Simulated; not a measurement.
# Mn2Lu4Se8, a composed functional: a self-consistent calculation at fixed positions

Program: an electronic-structure code (development build), plane waves with its own PAW datasets. The cell is a known structure type with other elements put in, then strained and with its atoms displaced. It was generated, and needn't be a real material.

## Input

Lengths are in Å, energies in eV and positions fractional. Keys for the starting density, mixing and convergence are left out.

```yaml
crystal:
  lattice:
    - [0.027721, 5.615327, 5.352718]
    - [5.465528, -0.026402, 5.406841]
    - [5.629692, 5.833614, -0.190566]
  atoms:
    - { symbol: Mn, position: [0.990818, 0.005554, 0.999444] }
    - { symbol: Mn, position: [0.250073, 0.240144, 0.255441] }
    - { symbol: Lu, position: [0.628016, 0.622725, 0.622408] }
    - { symbol: Lu, position: [0.118089, 0.626136, 0.622493] }
    - { symbol: Lu, position: [0.629732, 0.627139, 0.126588] }
    - { symbol: Lu, position: [0.630154, 0.13048, 0.628299] }
    - { symbol: Se, position: [0.357237, 0.378005, 0.375292] }
    - { symbol: Se, position: [0.368049, 0.882648, 0.866896] }
    - { symbol: Se, position: [0.376374, 0.377706, 0.885582] }
    - { symbol: Se, position: [0.87766, 0.360386, 0.878353] }
    - { symbol: Se, position: [0.872873, 0.389851, 0.377313] }
    - { symbol: Se, position: [0.877309, 0.878718, 0.87275] }
    - { symbol: Se, position: [0.373455, 0.882559, 0.370721] }
    - { symbol: Se, position: [0.88509, 0.885484, 0.366258] }
kpoints:
  mp_grid: { grid: [3, 3, 3], shift: [0.0, 0.0, 0.5] }
magnetization:
  spin_polarized: false
scf:
  occupations: { method: fermi_dirac }
  lower_state_search: "off"
hamiltonian:
  pseudopotentials: { kind: paw }
  xc: { exchange: r2scan, correlation: pbe }
basis:
  ecutwfc: 500
```

## Result

- Free energy: -110611.6319 eV per cell, -7900.8309 eV per atom (its zero depends on the PAW datasets)
- Energy extrapolated to zero smearing: -110611.4915 eV per cell
- Valence electrons: 258
- k-points at the start of the run: 14
- Spin: not polarised

Electrons near each atom are the smooth valence density's integral over a sphere (radii in Å: Mn 1.40, Lu 1.40, Se 1.40). The spheres may overlap, only waves up to 11 Å⁻¹ are summed, and the values aren't ionic charges.

| Atom | Electrons |
|---|---|
| Mn 1 | 14.50 |
| Mn 2 | 14.48 |
| Lu 3 | 22.82 |
| Lu 4 | 22.79 |
| Lu 5 | 22.74 |
| Lu 6 | 22.77 |
| Se 7 | 15.24 |
| Se 8 | 15.22 |
| Se 9 | 15.20 |
| Se 10 | 15.28 |
| Se 11 | 15.29 |
| Se 12 | 15.28 |
| Se 13 | 15.28 |
| Se 14 | 15.20 |

Long-wave Fourier components of the smooth valence density, as its integral over the cell times exp(-iG·r), in electrons:

| h k l | d, Å | Re | Im |
|---|---|---|---|
| 0 0 1 | 6.661 | -18.2 | 17.1 |
| 0 1 0 | 6.406 | -16.2 | 15.8 |
| 1 1 1 | 6.364 | -16.4 | -12.6 |
| 1 0 0 | 6.330 | -13.7 | 18.4 |
| 1 0 1 | 5.731 | -3.08 | 1.20 |
| 0 1 1 | 5.530 | 3.85 | -0.80 |
| 1 1 0 | 5.470 | 0.39 | -0.63 |
| 1 1 2 | 4.047 | 23.7 | 1.92 |
| 0 1 -1 | 4.045 | 23.8 | -2.07 |
| 1 0 -1 | 3.936 | 23.5 | 1.35 |
| 1 -1 0 | 3.915 | 23.5 | -1.60 |
| 2 1 1 | 3.875 | 23.3 | -9.11 |
| 1 2 1 | 3.844 | 23.1 | -4.56 |
| 1 0 2 | 3.513 | 42.2 | 37.7 |

This state isn't known to be the ground state.
